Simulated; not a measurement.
# SSc, revPBE: a self-consistent calculation at fixed positions

Program: an electronic-structure code (development build), plane waves with its own PAW datasets. The cell is a known structure type with other elements put in, then strained and with its atoms displaced. It was generated, and needn't be a real material.

## Input

Lengths are in Å, energies in eV and positions fractional. Keys for the starting density, mixing and convergence are left out.

```yaml
crystal:
  lattice:
    - [0.0156, 2.686137, 2.697021]
    - [2.704917, -0.011669, 2.72429]
    - [2.685124, 2.693614, 0.008124]
  atoms:
    - { symbol: S, position: [0.428361, 0.589837, 0.430964] }
    - { symbol: Sc, position: [0.043401, 0.982821, 0.989371] }
kpoints:
  mp_grid: { grid: [6, 6, 6], shift: [0.0, 0.5, 0.5] }
magnetization:
  spin_polarized: false
scf:
  occupations: { method: fermi_dirac, width: 0.049 }
  lower_state_search: "off"
hamiltonian:
  pseudopotentials: { kind: paw }
  xc: revpbe
basis:
  ecutwfc: 420
```

## Result

- Free energy: -3046.3958 eV per cell, -1523.1979 eV per atom (its zero depends on the PAW datasets)
- Energy extrapolated to zero smearing: -3046.3875 eV per cell
- Valence electrons: 17
- k-points at the start of the run: 108
- Spin: not polarised

Electrons near each atom are the smooth valence density's integral over a sphere (radii in Å: S 1.32, Sc 1.40). The spheres may overlap, only waves up to 11 Å⁻¹ are summed, and the values aren't ionic charges.

| Atom | Electrons |
|---|---|
| S 1 | 5.55 |
| Sc 2 | 9.71 |

Long-wave Fourier components of the smooth valence density, as its integral over the cell times exp(-iG·r), in electrons:

| h k l | d, Å | Re | Im |
|---|---|---|---|
| 0 1 0 | 3.136 | 4.12 | 2.31 |
| 1 1 1 | 3.118 | 3.80 | -1.58 |
| 0 0 1 | 3.106 | 3.94 | -0.80 |
| 1 0 0 | 3.094 | 3.74 | -3.05 |
| 1 1 0 | 2.706 | 7.90 | -1.20 |
| 1 0 1 | 2.696 | 6.94 | 0.46 |
| 0 1 1 | 2.687 | 7.78 | 0.73 |
| 1 2 1 | 1.919 | 4.55 | -0.13 |
| 0 1 -1 | 1.917 | 4.16 | -0.39 |
| 1 -1 0 | 1.905 | 3.84 | -0.88 |
| 2 1 1 | 1.903 | 3.97 | -0.93 |
| 1 1 2 | 1.902 | 4.19 | 0.31 |
| 1 0 -1 | 1.894 | 4.23 | -1.26 |
| 1 2 0 | 1.640 | 2.89 | -0.03 |

This state isn't known to be the ground state.
